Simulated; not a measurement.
# AgSr, HSE06: a self-consistent calculation at fixed positions

Program: an electronic-structure code (development build), plane waves with its own PAW datasets. The cell is a known structure type with other elements put in, at an estimated volume. It was generated, and needn't be a real material.

## Input

Lengths are in Å, energies in eV and positions fractional. Keys for the starting density, mixing and convergence are left out.

```yaml
crystal:
  lattice:
    - [3.750943, 0.0, 0.0]
    - [0.0, 3.750943, 0.0]
    - [0.0, 0.0, 3.750943]
  atoms:
    - { symbol: Ag, position: [0.0, 0.0, 0.0] }
    - { symbol: Sr, position: [0.5, 0.5, 0.5] }
kpoints:
  mp_grid: { grid: [3, 3, 3], shift: [0, 0, 0] }
magnetization:
  spin_polarized: false
scf:
  occupations: { method: cold, width: 0.0228 }
hamiltonian:
  pseudopotentials: { kind: paw }
  xc: hse06
basis:
  ecutwfc: 420
```

## Result

The hybrid ran on the mesh above. Its free energy and density were then corrected to a 5×5×5 mesh, by adding the change that a PBE run showed between the two meshes.

- Free energy: -11140.8741 eV per cell, -5570.4370 eV per atom (its zero depends on the PAW datasets)
- Valence electrons: 29
- k-points at the start of the run: 4
- Spin: not polarised

Electrons near each atom are the smooth valence density's integral over a sphere (radii in Å: Ag 1.40, Sr 1.40). The spheres may overlap, only waves up to 11 Å⁻¹ are summed, and the values aren't ionic charges.

| Atom | Electrons |
|---|---|
| Ag 1 | 18.10 |
| Sr 2 | 8.07 |

Long-wave Fourier components of the smooth valence density, as the integral over the cell of the density times exp(-iG·r), in electrons:

| h k l | d, Å | Re | Im |
|---|---|---|---|
| 0 0 1 | 3.751 | 8.77 | 0.00 |
| 0 1 0 | 3.751 | 8.77 | 0.00 |
| 1 0 0 | 3.751 | 8.77 | 0.00 |
| 0 1 1 | 2.652 | 15.4 | 0.00 |
| 0 1 -1 | 2.652 | 15.4 | 0.00 |
| 1 0 1 | 2.652 | 15.4 | 0.00 |
| 1 0 -1 | 2.652 | 15.4 | 0.00 |
| 1 1 0 | 2.652 | 15.4 | 0.00 |
| 1 -1 0 | 2.652 | 15.4 | 0.00 |
| 1 1 1 | 2.166 | 6.37 | 0.00 |
| 1 1 -1 | 2.166 | 6.37 | 0.00 |
| 1 -1 1 | 2.166 | 6.37 | 0.00 |
| 1 -1 -1 | 2.166 | 6.37 | 0.00 |
| 0 0 2 | 1.875 | 9.55 | 0.00 |

This state isn't known to be the ground state.
